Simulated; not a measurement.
# CaTl2Cl6, PBE: a self-consistent calculation at fixed positions

Program: an electronic-structure code (development build), plane waves with its own PAW datasets. The cell is a known structure type with other elements put in, at an estimated volume. It was generated, and needn't be a real material.

## Input

Lengths are in Å, energies in eV and positions fractional. Keys for the starting density, mixing and convergence are left out.

```yaml
crystal:
  lattice:
    - [0.0, 4.989138, 4.989138]
    - [4.989138, 0.0, 4.989138]
    - [4.989138, 4.989138, 0.0]
  atoms:
    - { symbol: Ca, position: [0.0, 0.0, 0.0] }
    - { symbol: Tl, position: [0.25, 0.25, 0.25] }
    - { symbol: Tl, position: [0.75, 0.75, 0.75] }
    - { symbol: Cl, position: [0.765, 0.235, 0.235] }
    - { symbol: Cl, position: [0.235, 0.765, 0.235] }
    - { symbol: Cl, position: [0.235, 0.765, 0.765] }
    - { symbol: Cl, position: [0.765, 0.235, 0.765] }
    - { symbol: Cl, position: [0.235, 0.235, 0.765] }
    - { symbol: Cl, position: [0.765, 0.765, 0.235] }
kpoints:
  mp_grid: { grid: [3, 3, 3], shift: [0.0, 0.0, 0.0] }
magnetization:
  spin_polarized: false
scf:
  occupations: { method: fermi_dirac }
  lower_state_search: "off"
hamiltonian:
  pseudopotentials: { kind: paw }
  xc: pbe
basis:
  ecutwfc: 420
```

## Result

- Free energy: -31188.8977 eV per cell, -3465.4331 eV per atom (its zero depends on the PAW datasets)
- Energy extrapolated to zero smearing: -31188.6754 eV per cell
- Valence electrons: 78
- k-points at the start of the run: 4
- Spin: not polarised

Electrons near each atom are the smooth valence density's integral over a sphere (radii in Å: Ca 1.40, Tl 1.40, Cl 1.28). The spheres may overlap, only waves up to 11 Å⁻¹ are summed, and the values aren't ionic charges.

| Atom | Electrons |
|---|---|
| Ca 1 | 9.39 |
| Tl 2 | 11.06 |
| Tl 3 | 11.06 |
| Cl 4 | 6.17 |
| Cl 5 | 6.17 |
| Cl 6 | 6.17 |
| Cl 7 | 6.17 |
| Cl 8 | 6.17 |
| Cl 9 | 6.17 |

Long-wave Fourier components of the smooth valence density, as its integral over the cell times exp(-iG·r), in electrons:

| h k l | d, Å | Re | Im |
|---|---|---|---|
| 0 0 1 | 5.761 | 11.5 | 0.00 |
| 0 1 0 | 5.761 | 11.5 | 0.00 |
| 1 0 0 | 5.761 | 11.5 | 0.00 |
| 1 1 1 | 5.761 | 11.5 | 0.00 |
| 0 1 1 | 4.989 | -0.80 | 0.00 |
| 1 0 1 | 4.989 | -0.80 | 0.00 |
| 1 1 0 | 4.989 | -0.80 | 0.00 |
| 0 1 -1 | 3.528 | 14.3 | 0.00 |
| 1 0 -1 | 3.528 | 14.3 | 0.00 |
| 1 1 2 | 3.528 | 14.3 | 0.00 |
| 1 2 1 | 3.528 | 14.3 | 0.00 |
| 1 -1 0 | 3.528 | 14.3 | 0.00 |
| 2 1 1 | 3.528 | 14.3 | 0.00 |
| 0 1 2 | 3.009 | 5.05 | 0.00 |

This state isn't known to be the ground state.
